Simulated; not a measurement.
# Mn2Al2F10, BLYP: a self-consistent calculation at fixed positions

Program: an electronic-structure code (development build), plane waves with its own PAW datasets. The cell is strained, with displaced atoms. It was generated, and needn't be a real material.

## Input

Lengths are in Å, energies in eV and positions fractional. Keys for the starting density, mixing and convergence are left out.

```yaml
crystal:
  lattice:
    - [3.582302, -0.011231, 0.003083]
    - [1.806592, -5.026024, -0.043809]
    - [-0.008205, -0.087782, -9.77145]
  atoms:
    - { symbol: Mn, position: [0.532342, 0.997012, 0.003077] }
    - { symbol: Mn, position: [0.572351, 0.955402, 0.504758] }
    - { symbol: Al, position: [0.153764, 0.615479, 0.754206] }
    - { symbol: Al, position: [0.766066, 0.444292, 0.248881] }
    - { symbol: F, position: [0.345473, 0.37689, 0.872514] }
    - { symbol: F, position: [0.611546, 0.675547, 0.371377] }
    - { symbol: F, position: [0.658582, 0.646844, 0.116901] }
    - { symbol: F, position: [0.385952, 0.344691, 0.63735] }
    - { symbol: F, position: [0.037729, 0.821153, 0.863541] }
    - { symbol: F, position: [0.936971, 0.152549, 0.389069] }
    - { symbol: F, position: [0.931067, 0.17141, 0.132749] }
    - { symbol: F, position: [0.034221, 0.895358, 0.613761] }
    - { symbol: F, position: [0.732619, 0.58321, 0.717768] }
    - { symbol: F, position: [0.274579, 0.369789, 0.272788] }
kpoints:
  mp_grid: { grid: [5, 4, 2], shift: [0.5, 0.0, 0.0] }
magnetization:
  spin_polarized: false
scf:
  occupations: { method: fermi_dirac }
  lower_state_search: "off"
hamiltonian:
  pseudopotentials: { kind: paw }
  xc: blyp
basis:
  ecutwfc: 420
```

## Result

- Free energy: -17007.3165 eV per cell, -1214.8083 eV per atom (its zero depends on the PAW datasets)
- Energy extrapolated to zero smearing: -17007.0576 eV per cell
- Valence electrons: 106
- k-points at the start of the run: 22
- Spin: not polarised

Electrons near each atom are the smooth valence density's integral over a sphere (radii in Å: Mn 1.40, Al 1.40, F 0.96). The spheres may overlap, only waves up to 11 Å⁻¹ are summed, and the values aren't ionic charges.

| Atom | Electrons |
|---|---|
| Mn 1 | 13.77 |
| Mn 2 | 14.15 |
| Al 3 | 6.79 |
| Al 4 | 5.37 |
| F 5 | 6.80 |
| F 6 | 6.81 |
| F 7 | 6.81 |
| F 8 | 6.74 |
| F 9 | 6.87 |
| F 10 | 6.70 |
| F 11 | 6.74 |
| F 12 | 6.75 |
| F 13 | 6.86 |
| F 14 | 6.82 |

Long-wave Fourier components of the smooth valence density, as its integral over the cell times exp(-iG·r), in electrons:

| h k l | d, Å | Re | Im |
|---|---|---|---|
| 0 0 1 | 9.770 | -2.99 | 0.91 |
| 0 1 0 | 5.020 | 11.8 | 2.30 |
| 0 0 2 | 4.885 | 9.89 | -1.89 |
| 0 1 1 | 4.498 | -10.8 | -3.27 |
| 0 1 -1 | 4.433 | 6.16 | -0.40 |
| 0 1 2 | 3.533 | 31.6 | 3.18 |
| 0 1 -2 | 3.470 | 33.1 | 6.75 |
| 1 1 0 | 3.381 | -13.9 | 4.10 |
| 1 0 0 | 3.367 | -14.9 | 9.26 |
| 0 0 3 | 3.257 | 3.73 | -1.18 |
| 1 1 1 | 3.199 | -18.8 | 3.33 |
| 1 0 -1 | 3.191 | -7.20 | -3.44 |
| 1 1 -1 | 3.190 | 14.8 | 0.06 |
| 1 0 1 | 3.176 | 6.15 | -2.01 |

This state isn't known to be the ground state.
